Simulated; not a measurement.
# SrTiCl3, a composed functional: a self-consistent calculation at fixed positions

Program: an electronic-structure code (development build), plane waves with its own PAW datasets. The cell is a known structure type with other elements put in, then strained and with its atoms displaced. It was generated, and needn't be a real material.

## Input

Lengths are in Å, energies in eV and positions fractional. Keys for the starting density, mixing and convergence are left out.

```yaml
crystal:
  lattice:
    - [4.681307, 0.019477, 0.020837]
    - [0.019477, 4.72444, 0.010903]
    - [0.020837, 0.010903, 4.71173]
  atoms:
    - { symbol: Sr, position: [0.506237, 0.472801, 0.485782] }
    - { symbol: Ti, position: [0.019725, 0.027288, 0.97909] }
    - { symbol: Cl, position: [0.533987, 0.026978, 0.011723] }
    - { symbol: Cl, position: [0.004442, 0.503327, 0.991281] }
    - { symbol: Cl, position: [0.014751, 0.00099, 0.494441] }
kpoints:
  mp_grid: { grid: [4, 4, 4], shift: [0.5, 0.0, 0.0] }
magnetization:
  spin_polarized: false
scf:
  occupations: { method: fermi_dirac }
  lower_state_search: "off"
hamiltonian:
  pseudopotentials: { kind: paw }
  xc: { exchange: rpw86, correlation: pbe }
basis:
  ecutwfc: 420
```

## Result

- Free energy: -9393.6256 eV per cell, -1878.7251 eV per atom (its zero depends on the PAW datasets)
- Energy extrapolated to zero smearing: -9393.5603 eV per cell
- Valence electrons: 43
- k-points at the start of the run: 32
- Spin: not polarised

Electrons near each atom are the smooth valence density's integral over a sphere (radii in Å: Sr 1.40, Ti 1.40, Cl 1.28). The spheres may overlap, only waves up to 11 Å⁻¹ are summed, and the values aren't ionic charges.

| Atom | Electrons |
|---|---|
| Sr 1 | 7.97 |
| Ti 2 | 11.48 |
| Cl 3 | 6.42 |
| Cl 4 | 6.41 |
| Cl 5 | 6.40 |

Long-wave Fourier components of the smooth valence density, as its integral over the cell times exp(-iG·r), in electrons:

| h k l | d, Å | Re | Im |
|---|---|---|---|
| 0 1 0 | 4.724 | 8.01 | -3.66 |
| 0 0 1 | 4.712 | 8.06 | 0.36 |
| 1 0 0 | 4.681 | 8.16 | -0.44 |
| 0 1 1 | 3.344 | 8.82 | -0.21 |
| 1 1 0 | 3.339 | 8.99 | -0.33 |
| 1 0 1 | 3.336 | 9.26 | 1.83 |
| 0 1 -1 | 3.329 | 8.69 | -1.89 |
| 1 -1 0 | 3.312 | 8.91 | -0.83 |
| 1 0 -1 | 3.306 | 8.79 | -1.94 |
| 1 1 1 | 2.737 | -6.10 | -0.49 |
| 1 -1 1 | 2.713 | -6.36 | 2.11 |
| 1 1 -1 | 2.712 | -6.72 | -1.38 |
| 1 -1 -1 | 2.705 | -6.07 | 1.10 |
| 0 2 0 | 2.362 | 15.3 | -1.80 |

This state isn't known to be the ground state.
